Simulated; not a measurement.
# Li7, r2SCAN: a self-consistent calculation at fixed positions

Program: an electronic-structure code (development build), plane waves with its own PAW datasets. The system is an isolated atom, molecule or cluster in a periodic box.

## Input

Lengths are in Å, energies in eV and positions fractional. Keys for the starting density, mixing and convergence are left out.

```yaml
crystal:
  lattice:
    - [15.536021, 0.0, 0.0]
    - [0.0, 14.953834, 0.0]
    - [0.0, 0.0, 16.119061]
  atoms:
    - { symbol: Li, position: [0.505090266, 0.499806909, 0.534701298] }
    - { symbol: Li, position: [0.636487321, 0.468348483, 0.477524131] }
    - { symbol: Li, position: [0.439406815, 0.377665057, 0.463420172] }
    - { symbol: Li, position: [0.56067262, 0.622334943, 0.611862093] }
    - { symbol: Li, position: [0.363512679, 0.5302644, 0.592968921] }
    - { symbol: Li, position: [0.407217548, 0.471364519, 0.35036412] }
    - { symbol: Li, position: [0.528638198, 0.405722274, 0.64963588] }
kpoints:
  mp_grid: { grid: [1, 1, 1], shift: [0.0, 0.0, 0.0] }
magnetization:
  spin_polarized: false
scf:
  occupations: { method: fermi_dirac }
  lower_state_search: "off"
hamiltonian:
  pseudopotentials: { kind: paw }
  xc: r2scan
total_charge: -1
basis:
  ecutwfc: 500
```

## Result

- Free energy: -1431.6551 eV per cell, -204.5222 eV per atom (its zero depends on the PAW datasets)
- Energy extrapolated to zero smearing: -1431.6111 eV per cell
- Valence electrons: 22
- k-points at the start of the run: 1
- Spin: not polarised

Electrons near each atom are the smooth valence density's integral over a sphere (radii in Å: Li 1.40). The spheres may overlap, only waves up to 11 Å⁻¹ are summed, and the values aren't ionic charges.

| Atom | Electrons |
|---|---|
| Li 1 | 2.71 |
| Li 2 | 2.35 |
| Li 3 | 2.45 |
| Li 4 | 2.35 |
| Li 5 | 2.34 |
| Li 6 | 2.32 |
| Li 7 | 2.36 |

Long-wave Fourier components of the smooth valence density, as its integral over the cell times exp(-iG·r), in electrons:

| h k l | d, Å | Re | Im |
|---|---|---|---|
| 0 0 1 | 16.119 | -17.3 | 3.13 |
| 1 0 0 | 15.536 | -18.0 | -1.02 |
| 0 1 0 | 14.954 | -18.6 | -2.21 |
| 1 0 1 | 11.186 | 13.1 | -2.44 |
| 1 0 -1 | 11.186 | 15.3 | 3.28 |
| 0 1 1 | 10.963 | 13.5 | -0.54 |
| 0 1 -1 | 10.963 | 15.9 | 4.10 |
| 1 1 0 | 10.774 | 14.5 | 3.02 |
| 1 -1 0 | 10.774 | 15.8 | -0.97 |
| 1 1 1 | 8.957 | -9.80 | 0.44 |
| 1 1 -1 | 8.957 | -13.2 | -4.43 |
| 1 -1 1 | 8.957 | -12.6 | 3.02 |
| 1 -1 -1 | 8.957 | -12.4 | -0.63 |
| 0 0 2 | 8.059 | 7.62 | -4.42 |

This state isn't known to be the ground state.
